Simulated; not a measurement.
# Cd2Pd6F8, a composed functional +U: a self-consistent calculation at fixed positions

Program: an electronic-structure code (development build), plane waves with its own PAW datasets. The cell is a known structure type with other elements put in, at an estimated volume. It was generated, and needn't be a real material.

## Input

Lengths are in Å, energies in eV and positions fractional. Keys for the starting density, mixing and convergence are left out.

```yaml
crystal:
  lattice:
    - [6.044291, 0.0, 0.0]
    - [0.0, 6.044291, 0.0]
    - [0.0, 0.0, 6.044291]
  atoms:
    - { symbol: Cd, position: [0.0, 0.0, 0.0] }
    - { symbol: Cd, position: [0.5, 0.5, 0.5] }
    - { symbol: Pd, position: [0.25, 0.0, 0.5] }
    - { symbol: Pd, position: [0.5, 0.75, 0.0] }
    - { symbol: Pd, position: [0.75, 0.0, 0.5] }
    - { symbol: Pd, position: [0.5, 0.25, 0.0] }
    - { symbol: Pd, position: [0.0, 0.5, 0.75] }
    - { symbol: Pd, position: [0.0, 0.5, 0.25] }
    - { symbol: F, position: [0.25, 0.25, 0.25] }
    - { symbol: F, position: [0.25, 0.75, 0.75] }
    - { symbol: F, position: [0.75, 0.75, 0.25] }
    - { symbol: F, position: [0.75, 0.25, 0.75] }
    - { symbol: F, position: [0.75, 0.75, 0.75] }
    - { symbol: F, position: [0.75, 0.25, 0.25] }
    - { symbol: F, position: [0.25, 0.25, 0.75] }
    - { symbol: F, position: [0.25, 0.75, 0.25] }
kpoints:
  mp_grid: { grid: [3, 3, 3], shift: [0.0, 0.0, 0.0] }
magnetization:
  spin_polarized: false
scf:
  occupations: { method: fermi_dirac }
  lower_state_search: "off"
hamiltonian:
  pseudopotentials: { kind: paw }
  xc:
    exchange: { pbe: { weight: 1.0, kappa: 1.098, mu: 0.1984 } }
    correlation: pbesol
  hubbard: { projectors: atomic, sites: [{ species: Pd, l: d, u_eff: 2.82 }] }
total_charge: 1
basis:
  ecutwfc: 420
```

## Result

- Free energy: -64780.4975 eV per cell, -4048.7811 eV per atom (its zero depends on the PAW datasets)
- Energy extrapolated to zero smearing: -64780.3452 eV per cell
- Valence electrons: 203
- k-points at the start of the run: 4
- Spin: not polarised

Electrons near each atom are the smooth valence density's integral over a sphere (radii in Å: Cd 1.40, Pd 1.40, F 0.96). The spheres may overlap, only waves up to 11 Å⁻¹ are summed, and the values aren't ionic charges.

| Atom | Electrons |
|---|---|
| Cd 1 | 18.37 |
| Cd 2 | 18.37 |
| Pd 3 | 17.17 |
| Pd 4 | 17.17 |
| Pd 5 | 17.17 |
| Pd 6 | 17.17 |
| Pd 7 | 17.17 |
| Pd 8 | 17.17 |
| F 9 | 6.67 |
| F 10 | 6.67 |
| F 11 | 6.67 |
| F 12 | 6.67 |
| F 13 | 6.67 |
| F 14 | 6.67 |
| F 15 | 6.67 |
| F 16 | 6.67 |

Eigenvalues of the Hubbard occupation matrices (for one spin):

- Pd 3 4d: 0.71 0.95 0.99 0.99 1.00
- Pd 4 4d: 0.71 0.95 0.99 0.99 1.00
- Pd 5 4d: 0.71 0.95 0.99 0.99 1.00
- Pd 6 4d: 0.71 0.95 0.99 0.99 1.00
- Pd 7 4d: 0.71 0.95 0.99 0.99 1.00
- Pd 8 4d: 0.71 0.95 0.99 0.99 1.00

Long-wave Fourier components of the smooth valence density, as its integral over the cell times exp(-iG·r), in electrons:

| h k l | d, Å | Re | Im |
|---|---|---|---|
| 0 1 1 | 4.274 | 3.33 | 0.00 |
| 0 1 -1 | 4.274 | 3.33 | 0.00 |
| 1 0 1 | 4.274 | 3.33 | 0.00 |
| 1 0 -1 | 4.274 | 3.33 | 0.00 |
| 1 1 0 | 4.274 | 3.33 | 0.00 |
| 1 -1 0 | 4.274 | 3.33 | 0.00 |
| 0 0 2 | 3.022 | 7.59 | 0.00 |
| 0 2 0 | 3.022 | 7.59 | 0.00 |
| 2 0 0 | 3.022 | 7.59 | 0.00 |
| 0 1 2 | 2.703 | 42.6 | 0.00 |
| 0 1 -2 | 2.703 | 42.6 | 0.00 |
| 0 2 1 | 2.703 | -42.6 | 0.00 |
| 0 2 -1 | 2.703 | -42.6 | 0.00 |
| 1 0 2 | 2.703 | -42.6 | 0.00 |

This state isn't known to be the ground state.
